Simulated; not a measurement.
# BaTiO3, Hartree-Fock: a self-consistent calculation at fixed positions

Program: an electronic-structure code (development build), plane waves with its own PAW datasets. The cell matches entry 9014179 of the Crystallography Open Database, at 0.982 times its volume per atom.

## Input

Lengths are in Å, energies in eV and positions fractional. Keys for the starting density, mixing and convergence are left out.

```yaml
crystal:
  lattice:
    - [3.98157721, 0.0, 0.0]
    - [0.01070514, 3.98156727, 0.0]
    - [0.01070514, 0.01067532, 3.98154739]
  atoms:
    - { symbol: Ba, position: [0.0, 0.0, 0.0] }
    - { symbol: Ti, position: [0.4864, 0.4864, 0.4864], spin: 1.0 }
    - { symbol: O, position: [0.5093, 0.5093, 0.0181] }
    - { symbol: O, position: [0.0181, 0.5093, 0.5093] }
    - { symbol: O, position: [0.5093, 0.0181, 0.5093] }
kpoints:
  mp_grid: { grid: [3, 3, 3], shift: [0, 0, 0] }
magnetization:
  spin_polarized: true
scf:
  occupations: { method: methfessel_paxton, width: 0.0504 }
hamiltonian:
  pseudopotentials: { kind: paw }
  xc: hf
basis:
  ecutwfc: 420
```

## Result

The hybrid ran on the mesh above. Its free energy and density were then corrected to a 5×5×5 mesh, by adding the change that a PBE run showed between the two meshes.

- Free energy: -10043.8349 eV per cell, -2008.7670 eV per atom (its zero depends on the PAW datasets)
- Valence electrons: 40
- k-points at the start of the run: 6
- Spin: collinear, with every site's spin moment under 0.01 μB

Electrons near each atom are the smooth valence density's integral over a sphere (radii in Å: Ba 1.40, Ti 1.40, O 0.95). The spheres may overlap, only waves up to 11 Å⁻¹ are summed, and the values aren't ionic charges.

| Atom | Electrons |
|---|---|
| Ba 1 | 7.39 |
| Ti 2 | 11.64 |
| O 3 | 5.91 |
| O 4 | 5.91 |
| O 5 | 5.91 |

Long-wave Fourier components of the smooth valence density, as its integral over the cell times exp(-iG·r), in electrons:

| h k l | d, Å | Re | Im |
|---|---|---|---|
| 0 1 0 | 3.982 | -8.37 | -0.72 |
| 1 0 0 | 3.982 | -8.37 | -0.72 |
| 0 0 1 | 3.982 | -8.37 | -0.72 |
| 1 0 1 | 2.819 | 5.10 | 2.17 |
| 1 1 0 | 2.819 | 5.10 | 2.17 |
| 0 1 1 | 2.819 | 5.10 | 2.17 |
| 0 1 -1 | 2.812 | 5.07 | 0.00 |
| 1 0 -1 | 2.812 | 5.07 | 0.00 |
| 1 -1 0 | 2.812 | 5.07 | 0.00 |
| 1 1 1 | 2.305 | 7.37 | -4.00 |
| 1 -1 1 | 2.297 | 7.43 | -1.34 |
| 1 1 -1 | 2.297 | 7.43 | -1.34 |
| 1 -1 -1 | 2.297 | 7.43 | 1.34 |
| 0 2 0 | 1.991 | 14.5 | -0.67 |

This state isn't known to be the ground state. A hybrid can settle in a wrong state on a partly filled d or f shell, so these values are doubtful.
